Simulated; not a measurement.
# Ni2Sb2Se2, RPBE with spin-orbit coupling: a self-consistent calculation at fixed positions

Program: an electronic-structure code (development build), plane waves with its own PAW datasets. The cell is a known structure type with other elements put in, at an estimated volume. It was generated, and needn't be a real material.

## Input

Lengths are in Å, energies in eV and positions fractional. Keys for the starting density, mixing and convergence are left out.

```yaml
crystal:
  lattice:
    - [4.95707, 0.0, 0.0]
    - [0.0, 5.95296, 0.0]
    - [0.0, 0.0, 3.670246]
  atoms:
    - { symbol: Ni, position: [0.2806, 0.0, 0.0], spin: 2, spin_axis: [0.0, 0.0, 1.0] }
    - { symbol: Ni, position: [0.7194, 0.5, 0.5], spin: 2, spin_axis: [0.0, 0.0, 1.0] }
    - { symbol: Sb, position: [0.0412, 0.374, 0.0] }
    - { symbol: Sb, position: [0.9588, 0.874, 0.5] }
    - { symbol: Se, position: [0.454, 0.6337, 0.0] }
    - { symbol: Se, position: [0.546, 0.1337, 0.5] }
kpoints:
  mp_grid: { grid: [4, 3, 5], shift: [0.5, 0.5, 0.0] }
magnetization:
  noncollinear: true
  spin_orbit: true
scf:
  occupations: { method: fermi_dirac }
hamiltonian:
  pseudopotentials: { kind: paw_fr }
  xc: rpbe
basis:
  ecutwfc: 420
```

## Result

- Free energy: -35632.7583 eV per cell, -5938.7930 eV per atom (its zero depends on the PAW datasets)
- Energy extrapolated to zero smearing: -35632.7001 eV per cell
- Valence electrons: 98
- k-points at the start of the run: 24
- Spin: spinor wavefunctions, with every site's spin moment under 0.01 μB

Electrons near each atom are the smooth valence density's integral over a sphere (radii in Å: Ni 1.38, Sb 1.40, Se 1.40). The spheres may overlap, only waves up to 11 Å⁻¹ are summed, and the values aren't ionic charges.

| Atom | Electrons |
|---|---|
| Ni 1 | 18.04 |
| Ni 2 | 18.04 |
| Sb 3 | 13.21 |
| Sb 4 | 13.21 |
| Se 5 | 15.25 |
| Se 6 | 15.25 |

Long-wave Fourier components of the smooth valence density, as the integral over the cell of the density times exp(-iG·r), in electrons:

| h k l | d, Å | Re | Im |
|---|---|---|---|
| 1 0 0 | 4.957 | -9.12 | 0.00 |
| 1 1 0 | 3.809 | 1.43 | -21.0 |
| 1 -1 0 | 3.809 | -1.43 | -21.0 |
| 0 1 1 | 3.124 | 0.09 | 3.55 |
| 0 1 -1 | 3.124 | 0.09 | 3.55 |
| 0 2 0 | 2.977 | 24.6 | -3.94 |
| 1 0 1 | 2.950 | 0.00 | -37.2 |
| 1 0 -1 | 2.950 | 0.00 | -37.2 |
| 1 1 1 | 2.643 | -2.83 | -25.1 |
| 1 1 -1 | 2.643 | -2.83 | -25.1 |
| 1 -1 1 | 2.643 | -2.83 | 25.1 |
| 1 -1 -1 | 2.643 | -2.83 | 25.1 |
| 1 2 0 | 2.552 | -2.86 | 33.3 |
| 1 -2 0 | 2.552 | -2.86 | -33.3 |

This state isn't known to be the ground state.
